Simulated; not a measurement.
# ZnO3Ge, a composed functional: a self-consistent calculation at fixed positions

Program: an electronic-structure code (development build), plane waves with its own PAW datasets. The system is an isolated atom, molecule or cluster in a periodic box.

## Input

Lengths are in Å, energies in eV and positions fractional. Keys for the starting density, mixing and convergence are left out.

```yaml
crystal:
  lattice:
    - [15.161131, 0.0, 0.0]
    - [0.0, 15.161131, 0.0]
    - [0.0, 0.0, 15.161131]
  atoms:
    - { symbol: Zn, position: [0.5, 0.5, 0.5] }
    - { symbol: O, position: [0.510662815, 0.389448484, 0.458896719] }
    - { symbol: O, position: [0.604973564, 0.560840432, 0.471991569] }
    - { symbol: O, position: [0.459514594, 0.491838479, 0.620036131] }
    - { symbol: Ge, position: [0.381544112, 0.547114237, 0.680781689] }
kpoints:
  mp_grid: { grid: [1, 1, 1], shift: [0.0, 0.0, 0.0] }
magnetization:
  spin_polarized: false
scf:
  occupations: { method: gaussian, width: 0.1018 }
  lower_state_search: "off"
hamiltonian:
  pseudopotentials: { kind: paw }
  xc:
    exchange: { pbe: { weight: 1.0, kappa: 1.098, mu: 0.1758 } }
    correlation: { pbe: { weight: 1.0, beta: 0.0446 } }
basis:
  ecutwfc: 420
```

## Result

- Free energy: -9278.3516 eV per cell, -1855.6703 eV per atom (its zero depends on the PAW datasets)
- Energy extrapolated to zero smearing: -9278.2983 eV per cell
- Valence electrons: 44
- k-points at the start of the run: 1
- Spin: not polarised

Electrons near each atom are the smooth valence density's integral over a sphere (radii in Å: Zn 1.40, O 0.95, Ge 1.40). The spheres may overlap, only waves up to 11 Å⁻¹ are summed, and the values aren't ionic charges.

| Atom | Electrons |
|---|---|
| Zn 1 | 11.95 |
| O 2 | 5.36 |
| O 3 | 5.31 |
| O 4 | 5.64 |
| Ge 5 | 13.05 |

Long-wave Fourier components of the smooth valence density, as its integral over the cell times exp(-iG·r), in electrons:

| h k l | d, Å | Re | Im |
|---|---|---|---|
| 0 0 1 | 15.161 | -33.7 | 13.5 |
| 0 1 0 | 15.161 | -40.8 | 1.84 |
| 1 0 0 | 15.161 | -38.3 | -6.20 |
| 0 1 1 | 10.720 | 27.2 | -13.0 |
| 0 1 -1 | 10.720 | 34.9 | 13.4 |
| 1 0 1 | 10.720 | 40.1 | -9.60 |
| 1 0 -1 | 10.720 | 20.4 | 10.9 |
| 1 1 0 | 10.720 | 36.8 | 5.76 |
| 1 -1 0 | 10.720 | 34.1 | 6.42 |
| 1 1 1 | 8.753 | -34.1 | 10.7 |
| 1 1 -1 | 8.753 | -21.5 | -14.5 |
| 1 -1 1 | 8.753 | -40.2 | 7.94 |
| 1 -1 -1 | 8.753 | -15.8 | -7.51 |
| 0 0 2 | 7.581 | 13.9 | -10.5 |

This state isn't known to be the ground state.
